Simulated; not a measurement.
# KMg7O8, PBE +U: a self-consistent calculation at fixed positions

Program: an electronic-structure code (development build), plane waves with its own PAW datasets. The cell is a crystal's, with a point defect. It was generated, and needn't be a real material.

## Input

Lengths are in Å, energies in eV and positions fractional. Keys for the starting density, mixing and convergence are left out.

```yaml
crystal:
  lattice:
    - [0.0, 4.21787412, 4.21787412]
    - [4.21787412, 0.0, 4.21787412]
    - [4.21787412, 4.21787412, 0.0]
  atoms:
    - { symbol: K, position: [0.0, 0.0, 0.0] }
    - { symbol: Mg, position: [0.0, 0.0, 0.5] }
    - { symbol: Mg, position: [0.0, 0.5, 0.0] }
    - { symbol: Mg, position: [0.0, 0.5, 0.5] }
    - { symbol: Mg, position: [0.5, 0.0, 0.0] }
    - { symbol: Mg, position: [0.5, 0.0, 0.5] }
    - { symbol: Mg, position: [0.5, 0.5, 0.0] }
    - { symbol: Mg, position: [0.5, 0.5, 0.5] }
    - { symbol: O, position: [0.25, 0.25, 0.25] }
    - { symbol: O, position: [0.25, 0.25, 0.75] }
    - { symbol: O, position: [0.25, 0.75, 0.25] }
    - { symbol: O, position: [0.25, 0.75, 0.75] }
    - { symbol: O, position: [0.75, 0.25, 0.25], spin: 1.0 }
    - { symbol: O, position: [0.75, 0.25, 0.75] }
    - { symbol: O, position: [0.75, 0.75, 0.25] }
    - { symbol: O, position: [0.75, 0.75, 0.75] }
kpoints:
  mp_grid: { grid: [4, 4, 4], shift: [0.0, 0.0, 0.0] }
magnetization:
  spin_polarized: true
scf:
  occupations: { method: fermi_dirac }
hamiltonian:
  pseudopotentials: { kind: paw }
  xc: pbe
  hubbard:
    projectors: all-electron-ortho-atomic
    sites: [{ species: O, l: p, u_eff: 6.84 }]
basis:
  ecutwfc: 420
```

## Result

- Free energy: -19545.2689 eV per cell, -1221.5793 eV per atom (its zero depends on the PAW datasets)
- Energy extrapolated to zero smearing: -19545.2651 eV per cell
- Valence electrons: 127
- k-points at the start of the run: 13
- Spin: collinear
- Total spin moment of the cell: about 1.0 μB

Electrons near each atom are the smooth valence density's integral over a sphere (radii in Å: K 1.40, Mg 1.40, O 0.95). The spheres may overlap, only waves up to 11 Å⁻¹ are summed, and the values aren't ionic charges. The spin moments are the program's own, from other spheres that don't overlap.

| Atom | Electrons | Spin moment, μB |
|---|---|---|
| K 1 | 8.95 | 0.10 |
| Mg 2 | 9.65 | 0.00 |
| Mg 3 | 9.65 | 0.00 |
| Mg 4 | 9.67 | 0.00 |
| Mg 5 | 9.67 | 0.00 |
| Mg 6 | 9.65 | 0.00 |
| Mg 7 | 9.65 | 0.00 |
| Mg 8 | 9.68 | 0.00 |
| O 9 | 5.87 | 0.00 |
| O 10 | 5.88 | 0.02 |
| O 11 | 5.88 | 0.02 |
| O 12 | 5.85 | 0.13 |
| O 13 | 5.68 | 0.62 |
| O 14 | 5.88 | 0.02 |
| O 15 | 5.88 | 0.02 |
| O 16 | 5.87 | 0.00 |

Long-wave Fourier components of the smooth valence density, as its integral over the cell times exp(-iG·r), in electrons:

| h k l | d, Å | Re | Im |
|---|---|---|---|
| 0 0 1 | 4.870 | -1.37 | 0.24 |
| 0 1 0 | 4.870 | -1.37 | 0.24 |
| 1 0 0 | 4.870 | -1.37 | -0.24 |
| 1 1 1 | 4.870 | -1.37 | 0.24 |
| 0 1 1 | 4.218 | -1.07 | -0.03 |
| 1 0 1 | 4.218 | -1.72 | 0.00 |
| 1 1 0 | 4.218 | -1.72 | 0.00 |
| 0 1 -1 | 2.982 | -2.26 | 0.00 |
| 1 0 -1 | 2.982 | -1.77 | 0.04 |
| 1 1 2 | 2.982 | -1.77 | -0.04 |
| 1 2 1 | 2.982 | -1.77 | -0.04 |
| 1 -1 0 | 2.982 | -1.77 | 0.04 |
| 2 1 1 | 2.982 | -2.26 | 0.00 |
| 1 1 -1 | 2.543 | -2.26 | -0.14 |

This state isn't known to be the ground state.
